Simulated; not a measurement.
# Zr2I6, r2SCAN: a self-consistent calculation at fixed positions

Program: an electronic-structure code (development build), plane waves with its own PAW datasets. The cell matches entry 5910008 of the Crystallography Open Database, at 1.003 times its volume per atom.

## Input

Lengths are in Å, energies in eV and positions fractional. Keys for the starting density, mixing and convergence are left out.

```yaml
crystal:
  lattice:
    - [3.628988, 6.285587, 0.0]
    - [-3.628988, 6.285587, 0.0]
    - [0.0, 0.0, 6.647305]
  atoms:
    - { symbol: Zr, position: [0.0, 0.0, 0.0] }
    - { symbol: Zr, position: [0.0, 0.0, 0.5] }
    - { symbol: I, position: [0.325, 0.675, 0.25] }
    - { symbol: I, position: [0.325, 0.0, 0.75] }
    - { symbol: I, position: [0.0, 0.325, 0.25] }
    - { symbol: I, position: [0.675, 0.325, 0.75] }
    - { symbol: I, position: [0.675, 0.0, 0.25] }
    - { symbol: I, position: [0.0, 0.675, 0.75] }
kpoints:
  mp_grid: { grid: [3, 3, 3], shift: [0.0, 0.0, 0.5] }
magnetization:
  spin_polarized: false
scf:
  occupations: { method: fermi_dirac }
  lower_state_search: "off"
hamiltonian:
  pseudopotentials: { kind: paw }
  xc: r2scan
basis:
  ecutwfc: 500
```

## Result

- Free energy: -53567.0730 eV per cell, -6695.8841 eV per atom (its zero depends on the PAW datasets)
- Energy extrapolated to zero smearing: -53566.9845 eV per cell
- Valence electrons: 126
- k-points at the start of the run: 6
- Spin: not polarised

Electrons near each atom are the smooth valence density's integral over a sphere (radii in Å: Zr 1.40, I 1.40). The spheres may overlap, only waves up to 11 Å⁻¹ are summed, and the values aren't ionic charges.

| Atom | Electrons |
|---|---|
| Zr 1 | 9.95 |
| Zr 2 | 9.95 |
| I 3 | 15.15 |
| I 4 | 15.15 |
| I 5 | 15.15 |
| I 6 | 15.15 |
| I 7 | 15.15 |
| I 8 | 15.15 |

Long-wave Fourier components of the smooth valence density, as its integral over the cell times exp(-iG·r), in electrons:

| h k l | d, Å | Re | Im |
|---|---|---|---|
| 0 1 0 | 6.286 | 22.4 | 0.00 |
| 1 0 0 | 6.286 | 22.4 | 0.00 |
| 1 1 0 | 6.286 | 22.4 | 0.00 |
| 1 2 0 | 3.629 | -20.6 | 0.00 |
| 1 -1 0 | 3.629 | -20.6 | 0.00 |
| 2 1 0 | 3.629 | -20.6 | 0.00 |
| 0 0 2 | 3.324 | -53.2 | 0.00 |
| 1 2 1 | 3.185 | 55.1 | 0.00 |
| 1 2 -1 | 3.185 | -55.1 | 0.00 |
| 1 -1 1 | 3.185 | 55.1 | 0.00 |
| 1 -1 -1 | 3.185 | -55.1 | 0.00 |
| 2 1 1 | 3.185 | -55.1 | 0.00 |
| 2 1 -1 | 3.185 | 55.1 | 0.00 |
| 0 2 0 | 3.143 | 8.49 | 0.00 |

This state isn't known to be the ground state.
